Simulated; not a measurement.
# Ba2H6NaOs, a composed functional: a self-consistent calculation at fixed positions

Program: an electronic-structure code (development build), plane waves with its own PAW datasets. The cell is a known structure type with other elements put in, at an estimated volume. It was generated, and needn't be a real material.

## Input

Lengths are in Å, energies in eV and positions fractional. Keys for the starting density, mixing and convergence are left out.

```yaml
crystal:
  lattice:
    - [0.0, 4.02688892, 4.02688892]
    - [4.02688892, 0.0, 4.02688892]
    - [4.02688892, 4.02688892, 0.0]
  atoms:
    - { symbol: Ba, position: [0.25, 0.25, 0.25] }
    - { symbol: Ba, position: [0.75, 0.75, 0.75] }
    - { symbol: H, position: [0.7744, 0.2256, 0.2256] }
    - { symbol: H, position: [0.2256, 0.7744, 0.2256] }
    - { symbol: H, position: [0.2256, 0.7744, 0.7744] }
    - { symbol: H, position: [0.7744, 0.2256, 0.7744] }
    - { symbol: H, position: [0.2256, 0.2256, 0.7744] }
    - { symbol: H, position: [0.7744, 0.7744, 0.2256] }
    - { symbol: Na, position: [0.5, 0.5, 0.5] }
    - { symbol: Os, position: [0.0, 0.0, 0.0] }
kpoints:
  mp_grid: { grid: [4, 4, 4], shift: [0.0, 0.0, 0.0] }
magnetization:
  spin_polarized: false
scf:
  occupations: { method: fermi_dirac }
  lower_state_search: "off"
hamiltonian:
  pseudopotentials: { kind: paw }
  xc: { exchange: r2scan, correlation: pbe }
basis:
  ecutwfc: 500
```

## Result

- Free energy: -24912.9599 eV per cell, -2491.2960 eV per atom (its zero depends on the PAW datasets)
- Energy extrapolated to zero smearing: -24912.9312 eV per cell
- Valence electrons: 51
- k-points at the start of the run: 8
- Spin: not polarised

Electrons near each atom are the smooth valence density's integral over a sphere (radii in Å: Ba 1.40, H 0.66, Na 1.40, Os 1.40). The spheres may overlap, only waves up to 11 Å⁻¹ are summed, and the values aren't ionic charges.

| Atom | Electrons |
|---|---|
| Ba 1 | 7.40 |
| Ba 2 | 7.40 |
| H 3 | 0.69 |
| H 4 | 0.69 |
| H 5 | 0.69 |
| H 6 | 0.69 |
| H 7 | 0.69 |
| H 8 | 0.69 |
| Na 9 | 8.46 |
| Os 10 | 15.04 |

Long-wave Fourier components of the smooth valence density, as its integral over the cell times exp(-iG·r), in electrons:

| h k l | d, Å | Re | Im |
|---|---|---|---|
| 0 0 1 | 4.650 | 5.79 | 0.00 |
| 0 1 0 | 4.650 | 5.79 | 0.00 |
| 1 0 0 | 4.650 | 5.79 | 0.00 |
| 1 1 1 | 4.650 | 5.79 | 0.00 |
| 0 1 1 | 4.027 | 10.3 | 0.00 |
| 1 0 1 | 4.027 | 10.3 | 0.00 |
| 1 1 0 | 4.027 | 10.3 | 0.00 |
| 0 1 -1 | 2.847 | 19.9 | 0.00 |
| 1 0 -1 | 2.847 | 19.9 | 0.00 |
| 1 1 2 | 2.847 | 19.9 | 0.00 |
| 1 2 1 | 2.847 | 19.9 | 0.00 |
| 1 -1 0 | 2.847 | 19.9 | 0.00 |
| 2 1 1 | 2.847 | 19.9 | 0.00 |
| 0 1 2 | 2.428 | 0.71 | 0.00 |

This state isn't known to be the ground state.
